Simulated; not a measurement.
# Gd2N2, PBE: a self-consistent calculation at fixed positions

Program: an electronic-structure code (development build), plane waves with its own PAW datasets. The cell is strained, with displaced atoms. It was generated, and needn't be a real material.

## Input

Lengths are in Å, energies in eV and positions fractional. Keys for the starting density, mixing and convergence are left out.

```yaml
crystal:
  lattice:
    - [-2.687238, 4.789087, 2.287018]
    - [2.504003, -0.096145, 2.296074]
    - [2.48161, 2.328605, -0.073752]
  atoms:
    - { symbol: Gd, position: [0.984663, 0.982324, 0.019834] }
    - { symbol: Gd, position: [0.498476, 0.583616, 0.953548] }
    - { symbol: "N", position: [0.284767, 0.728948, 0.490455] }
    - { symbol: "N", position: [0.714034, 0.237577, 0.560888] }
kpoints:
  mp_grid: { grid: [3, 6, 6], shift: [0.5, 0.0, 0.5] }
magnetization:
  spin_polarized: false
scf:
  occupations: { method: fermi_dirac }
  lower_state_search: "off"
hamiltonian:
  pseudopotentials: { kind: paw }
  xc: pbe
basis:
  ecutwfc: 420
```

## Result

- Free energy: -19423.0845 eV per cell, -4855.7711 eV per atom (its zero depends on the PAW datasets)
- Energy extrapolated to zero smearing: -19422.4254 eV per cell
- Valence electrons: 46
- k-points at the start of the run: 54
- Spin: not polarised

Electrons near each atom are the smooth valence density's integral over a sphere (radii in Å: Gd 1.40, N 1.02). The spheres may overlap, only waves up to 11 Å⁻¹ are summed, and the values aren't ionic charges.

| Atom | Electrons |
|---|---|
| Gd 1 | 16.01 |
| Gd 2 | 16.44 |
| N 3 | 4.84 |
| N 4 | 4.93 |

Long-wave Fourier components of the smooth valence density, as its integral over the cell times exp(-iG·r), in electrons:

| h k l | d, Å | Re | Im |
|---|---|---|---|
| 1 0 0 | 5.641 | -2.15 | 1.29 |
| 0 1 1 | 2.941 | 2.01 | 2.17 |
| 1 0 1 | 2.883 | 0.46 | -3.31 |
| 0 1 0 | 2.851 | 1.12 | 6.14 |
| 1 -1 0 | 2.834 | 12.2 | 5.62 |
| 2 0 0 | 2.821 | 13.8 | 2.06 |
| 0 0 1 | 2.803 | 13.0 | 2.66 |
| 1 1 1 | 2.687 | 12.5 | -0.99 |
| 1 -1 -1 | 2.536 | 22.9 | 3.45 |
| 2 0 1 | 2.383 | 21.5 | 2.25 |
| 1 1 0 | 2.329 | 20.1 | -1.69 |
| 2 -1 0 | 2.301 | 3.51 | -3.72 |
| 1 0 -1 | 2.252 | 2.30 | 4.21 |
| 2 1 1 | 2.112 | 1.02 | 2.72 |

This state isn't known to be the ground state.
